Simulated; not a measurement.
# Sc2Co4, PBE: a self-consistent calculation at fixed positions

Program: an electronic-structure code (development build), plane waves with its own PAW datasets. The cell is a known structure type with other elements put in, then strained and with its atoms displaced. It was generated, and needn't be a real material.

## Input

Lengths are in Å, energies in eV and positions fractional. Keys for the starting density, mixing and convergence are left out.

```yaml
crystal:
  lattice:
    - [0.050289, 3.53018, 3.484584]
    - [3.624002, 0.003359, 3.531514]
    - [3.612838, 3.565945, 0.014523]
  atoms:
    - { symbol: Sc, position: [0.002287, 0.002659, 0.002256] }
    - { symbol: Sc, position: [0.262916, 0.250052, 0.235359] }
    - { symbol: Co, position: [0.636853, 0.619208, 0.614198] }
    - { symbol: Co, position: [0.131978, 0.620865, 0.605561] }
    - { symbol: Co, position: [0.616289, 0.628235, 0.126212] }
    - { symbol: Co, position: [0.614328, 0.121151, 0.640296] }
kpoints:
  mp_grid: { grid: [5, 5, 5], shift: [0.0, 0.5, 0.5] }
magnetization:
  spin_polarized: false
scf:
  occupations: { method: fermi_dirac }
  lower_state_search: "off"
hamiltonian:
  pseudopotentials: { kind: paw }
  xc: pbe
basis:
  ecutwfc: 420
```

## Result

- Free energy: -24777.8820 eV per cell, -4129.6470 eV per atom (its zero depends on the PAW datasets)
- Energy extrapolated to zero smearing: -24777.7327 eV per cell
- Valence electrons: 90
- k-points at the start of the run: 63
- Spin: not polarised

Electrons near each atom are the smooth valence density's integral over a sphere (radii in Å: Sc 1.40, Co 1.39). The spheres may overlap, only waves up to 11 Å⁻¹ are summed, and the values aren't ionic charges.

| Atom | Electrons |
|---|---|
| Sc 1 | 9.49 |
| Sc 2 | 9.49 |
| Co 3 | 16.76 |
| Co 4 | 16.77 |
| Co 5 | 16.78 |
| Co 6 | 16.77 |

Long-wave Fourier components of the smooth valence density, as its integral over the cell times exp(-iG·r), in electrons:

| h k l | d, Å | Re | Im |
|---|---|---|---|
| 1 1 1 | 4.120 | -11.5 | -13.7 |
| 0 1 0 | 4.116 | -12.6 | 12.1 |
| 0 0 1 | 4.098 | -12.6 | 11.2 |
| 1 0 0 | 4.044 | -13.9 | 11.3 |
| 0 1 1 | 3.593 | 4.86 | -0.70 |
| 1 0 1 | 3.546 | -2.21 | -0.34 |
| 1 1 0 | 3.500 | -1.03 | 0.32 |
| 1 1 2 | 2.538 | 10.4 | 0.30 |
| 1 2 1 | 2.529 | 10.6 | 0.30 |
| 1 -1 0 | 2.510 | 10.5 | -0.52 |
| 0 1 -1 | 2.503 | 10.6 | -3.17 |
| 1 0 -1 | 2.486 | 10.3 | 0.49 |
| 2 1 1 | 2.480 | 10.4 | 0.76 |
| 1 2 2 | 2.174 | 18.2 | -20.9 |

This state isn't known to be the ground state.
